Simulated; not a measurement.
# InPrAg2, PBE: a self-consistent calculation at fixed positions

Program: an electronic-structure code (development build), plane waves with its own PAW datasets. The cell matches entry 1509648 of the Crystallography Open Database, at 0.995 times its volume per atom.

## Input

Lengths are in Å, energies in eV and positions fractional. Keys for the starting density, mixing and convergence are left out.

```yaml
crystal:
  lattice:
    - [0.0, 3.531236, 3.531236]
    - [3.531236, 0.0, 3.531236]
    - [3.531236, 3.531236, 0.0]
  atoms:
    - { symbol: In, position: [0.0, 0.0, 0.0] }
    - { symbol: Pr, position: [0.5, 0.5, 0.5] }
    - { symbol: Ag, position: [0.25, 0.25, 0.25] }
    - { symbol: Ag, position: [0.75, 0.75, 0.75] }
kpoints:
  mp_grid: { grid: [5, 5, 5], shift: [0.0, 0.0, 0.0] }
magnetization:
  spin_polarized: false
scf:
  occupations: { method: fermi_dirac }
  lower_state_search: "off"
hamiltonian:
  pseudopotentials: { kind: paw }
  xc: pbe
basis:
  ecutwfc: 420
```

## Result

- Free energy: -27714.2253 eV per cell, -6928.5563 eV per atom (its zero depends on the PAW datasets)
- Energy extrapolated to zero smearing: -27713.9947 eV per cell
- Valence electrons: 64
- k-points at the start of the run: 10
- Spin: not polarised

Electrons near each atom are the smooth valence density's integral over a sphere (radii in Å: In 1.40, Pr 1.40, Ag 1.40). The spheres may overlap, only waves up to 11 Å⁻¹ are summed, and the values aren't ionic charges.

| Atom | Electrons |
|---|---|
| In 1 | 11.46 |
| Pr 2 | 10.45 |
| Ag 3 | 18.12 |
| Ag 4 | 18.12 |

Long-wave Fourier components of the smooth valence density, as its integral over the cell times exp(-iG·r), in electrons:

| h k l | d, Å | Re | Im |
|---|---|---|---|
| 1 1 1 | 4.077 | 1.54 | 0.00 |
| 0 1 0 | 4.077 | 1.54 | 0.00 |
| 1 0 0 | 4.077 | 1.54 | 0.00 |
| 0 0 1 | 4.077 | 1.54 | 0.00 |
| 0 1 1 | 3.531 | -12.6 | 0.00 |
| 1 0 1 | 3.531 | -12.6 | 0.00 |
| 1 1 0 | 3.531 | -12.6 | 0.00 |
| 1 1 2 | 2.497 | 31.9 | 0.00 |
| 1 2 1 | 2.497 | 31.9 | 0.00 |
| 1 -1 0 | 2.497 | 31.9 | 0.00 |
| 2 1 1 | 2.497 | 31.9 | 0.00 |
| 0 1 -1 | 2.497 | 31.9 | 0.00 |
| 1 0 -1 | 2.497 | 31.9 | 0.00 |
| 0 1 2 | 2.129 | 2.25 | 0.00 |

This state isn't known to be the ground state.
